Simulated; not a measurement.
# Pb2S2, PBE: a self-consistent calculation at fixed positions

Program: an electronic-structure code (development build), plane waves with its own PAW datasets. The cell is strained, with displaced atoms. It was generated, and needn't be a real material.

## Input

Lengths are in Å, energies in eV and positions fractional. Keys for the starting density, mixing and convergence are left out.

```yaml
crystal:
  lattice:
    - [-2.995115, 0.038268, 2.937463]
    - [2.990492, -0.012549, 2.93284]
    - [-0.050817, 6.115931, 0.025718]
  atoms:
    - { symbol: Pb, position: [0.007538, 0.994698, 0.984361] }
    - { symbol: Pb, position: [0.509456, 0.506886, 0.507236] }
    - { symbol: S, position: [0.010419, 0.008672, 0.505598] }
    - { symbol: S, position: [0.493238, 0.498454, 0.983531] }
kpoints:
  mp_grid: { grid: [4, 4, 3], shift: [0.5, 0.0, 0.5] }
magnetization:
  spin_polarized: false
scf:
  occupations: { method: gaussian, width: 0.0345 }
  lower_state_search: "off"
hamiltonian:
  pseudopotentials: { kind: paw }
  xc: pbe
basis:
  ecutwfc: 420
```

## Result

- Free energy: -25619.0836 eV per cell, -6404.7709 eV per atom (its zero depends on the PAW datasets)
- Energy extrapolated to zero smearing: -25619.0836 eV per cell
- Valence electrons: 40
- k-points at the start of the run: 24
- Spin: not polarised

Electrons near each atom are the smooth valence density's integral over a sphere (radii in Å: Pb 1.40, S 1.32). The spheres may overlap, only waves up to 11 Å⁻¹ are summed, and the values aren't ionic charges.

| Atom | Electrons |
|---|---|
| Pb 1 | 11.84 |
| Pb 2 | 11.84 |
| S 3 | 5.24 |
| S 4 | 5.24 |

Long-wave Fourier components of the smooth valence density, as its integral over the cell times exp(-iG·r), in electrons:

| h k l | d, Å | Re | Im |
|---|---|---|---|
| 0 0 1 | 6.115 | -0.07 | 2.36 |
| 1 0 0 | 4.194 | 0.00 | -0.32 |
| 0 1 0 | 4.188 | 0.00 | 0.49 |
| 1 0 1 | 3.488 | 10.4 | -0.61 |
| 0 1 -1 | 3.464 | 10.4 | -0.16 |
| 0 1 1 | 3.446 | 10.3 | 0.28 |
| 1 0 -1 | 3.430 | 10.3 | -1.04 |
| 0 0 2 | 3.058 | 20.5 | 1.17 |
| 1 -1 0 | 2.993 | 20.1 | -0.65 |
| 1 1 0 | 2.935 | 19.6 | -1.02 |
| 1 -1 1 | 2.706 | -0.01 | 0.92 |
| 1 -1 -1 | 2.670 | -0.10 | -1.54 |
| 1 1 1 | 2.655 | 0.05 | 2.15 |
| 1 1 -1 | 2.637 | -0.02 | -0.27 |

This state isn't known to be the ground state.
